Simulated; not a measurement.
# YH2, r2SCANh: a self-consistent calculation at fixed positions

Program: an electronic-structure code (development build), plane waves with its own PAW datasets. The cell is a known structure type with other elements put in, then strained and with its atoms displaced. It was generated, and needn't be a real material.

## Input

Lengths are in Å, energies in eV and positions fractional. Keys for the starting density, mixing and convergence are left out.

```yaml
crystal:
  lattice:
    - [-2.043634, 2.135541, 2.597618]
    - [1.98366, -2.004545, 2.441957]
    - [1.926277, 1.887189, -2.490842]
  atoms:
    - { symbol: "Y", position: [0.956595, 0.979582, 0.987469] }
    - { symbol: H, position: [0.760355, 0.262728, 0.515157] }
    - { symbol: H, position: [0.257896, 0.747173, 0.485645] }
kpoints:
  mp_grid: { grid: [3, 4, 4], shift: [0, 0, 0] }
magnetization:
  spin_polarized: false
scf:
  occupations: { method: fermi_dirac, width: 0.0405 }
hamiltonian:
  pseudopotentials: { kind: paw }
  xc: r2scanh
basis:
  ecutwfc: 500
```

## Result

The hybrid ran on the mesh above. Its free energy and density were then corrected to a 6×6×7 mesh, by adding the change that an r2SCAN run showed between the two meshes.

- Free energy: -3893.5736 eV per cell, -1297.8579 eV per atom (its zero depends on the PAW datasets)
- Valence electrons: 13
- k-points at the start of the run: 26
- Spin: not polarised

Electrons near each atom are the smooth valence density's integral over a sphere (radii in Å: Y 1.40, H 0.66). The spheres may overlap, only waves up to 11 Å⁻¹ are summed, and the values aren't ionic charges.

| Atom | Electrons |
|---|---|
| Y 1 | 8.75 |
| H 2 | 0.68 |
| H 3 | 0.67 |

Long-wave Fourier components of the smooth valence density, as the integral over the cell of the density times exp(-iG·r), in electrons:

| h k l | d, Å | Re | Im |
|---|---|---|---|
| 1 0 0 | 3.220 | 5.39 | 1.51 |
| 1 0 -1 | 3.119 | 5.41 | 1.03 |
| 0 1 -1 | 3.062 | 5.18 | 0.26 |
| 0 1 0 | 3.052 | 5.12 | 0.67 |
| 1 -1 0 | 2.884 | 3.46 | 0.77 |
| 0 0 1 | 2.720 | 3.25 | 0.38 |
| 1 1 -1 | 2.517 | 2.71 | 1.47 |
| 1 -1 1 | 2.007 | 3.82 | 0.61 |
| 1 -1 -1 | 1.952 | 3.66 | 0.15 |
| 2 0 -1 | 1.948 | 3.38 | 1.12 |
| 1 1 0 | 1.866 | 3.13 | 0.88 |
| 0 2 -1 | 1.848 | 3.21 | 0.38 |
| 1 1 -2 | 1.830 | 3.10 | 0.50 |
| 2 -1 0 | 1.751 | 1.96 | 0.84 |

This state isn't known to be the ground state.
